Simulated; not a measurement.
# Cu2La2Se2O2, PBEsol +U with spin-orbit coupling: a self-consistent calculation at fixed positions

Program: an electronic-structure code (development build), plane waves with its own PAW datasets. The cell matches entry 1532344 of the Crystallography Open Database, at 1.032 times its volume per atom.

## Input

Lengths are in Å, energies in eV and positions fractional. Keys for the starting density, mixing and convergence are left out.

```yaml
crystal:
  lattice:
    - [4.110768, 0.0, 0.0]
    - [0.0, 4.110768, 0.0]
    - [0.0, 0.0, 8.891914]
  atoms:
    - { symbol: Cu, position: [0.25, 0.75, 0.5], spin: 1, spin_axis: [0.0, 0.0, 1.0] }
    - { symbol: Cu, position: [0.75, 0.25, 0.5], spin: 1, spin_axis: [0.0, 0.0, 1.0] }
    - { symbol: La, position: [0.25, 0.25, 0.1398] }
    - { symbol: La, position: [0.75, 0.75, 0.8602] }
    - { symbol: Se, position: [0.25, 0.25, 0.6698] }
    - { symbol: Se, position: [0.75, 0.75, 0.3302] }
    - { symbol: O, position: [0.25, 0.75, 0.0] }
    - { symbol: O, position: [0.75, 0.25, 0.0] }
kpoints:
  mp_grid: { grid: [5, 5, 2], shift: [0.0, 0.0, 0.5] }
magnetization:
  noncollinear: true
  spin_orbit: true
scf:
  occupations: { method: fermi_dirac, width: 0.0375 }
hamiltonian:
  pseudopotentials: { kind: paw_fr }
  xc: pbesol
  hubbard:
    projectors: all-electron-ortho-atomic
    sites: [{ species: Cu, l: d, u_eff: 5.53 }]
basis:
  ecutwfc: 420
```

## Result

- Free energy: -37491.9544 eV per cell, -4686.4943 eV per atom (its zero depends on the PAW datasets)
- Energy extrapolated to zero smearing: -37491.9544 eV per cell
- Valence electrons: 104
- k-points at the start of the run: 6
- Spin: spinor wavefunctions, with every site's spin moment under 0.01 μB

Electrons near each atom are the smooth valence density's integral over a sphere (radii in Å: Cu 1.40, La 1.40, Se 1.40, O 0.95). The spheres may overlap, only waves up to 11 Å⁻¹ are summed, and the values aren't ionic charges.

| Atom | Electrons |
|---|---|
| Cu 1 | 18.46 |
| Cu 2 | 18.46 |
| La 3 | 8.25 |
| La 4 | 8.25 |
| Se 5 | 15.13 |
| Se 6 | 15.13 |
| O 7 | 5.67 |
| O 8 | 5.67 |

Eigenvalues of the Hubbard occupation matrices (spin and orbital together):

- Cu 1 3d: 0.99 0.99 0.99 0.99 0.99 0.99 0.99 0.99 0.99 0.99
- Cu 2 3d: 0.99 0.99 0.99 0.99 0.99 0.99 0.99 0.99 0.99 0.99

Long-wave Fourier components of the smooth valence density, as its integral over the cell times exp(-iG·r), in electrons:

| h k l | d, Å | Re | Im |
|---|---|---|---|
| 0 0 1 | 8.892 | -27.4 | 0.00 |
| 0 0 2 | 4.446 | 27.6 | 0.00 |
| 0 1 1 | 3.731 | 13.2 | 0.00 |
| 0 1 -1 | 3.731 | -13.2 | 0.00 |
| 1 0 1 | 3.731 | 13.2 | 0.00 |
| 1 0 -1 | 3.731 | -13.2 | 0.00 |
| 0 1 2 | 3.018 | -26.5 | 0.00 |
| 0 1 -2 | 3.018 | 26.5 | 0.00 |
| 1 0 2 | 3.018 | -26.5 | 0.00 |
| 1 0 -2 | 3.018 | 26.5 | 0.00 |
| 0 0 3 | 2.964 | -5.42 | 0.00 |
| 1 1 0 | 2.907 | 8.76 | 0.00 |
| 1 -1 0 | 2.907 | -8.76 | 0.00 |
| 1 1 1 | 2.763 | -14.1 | 0.00 |

This state isn't known to be the ground state.
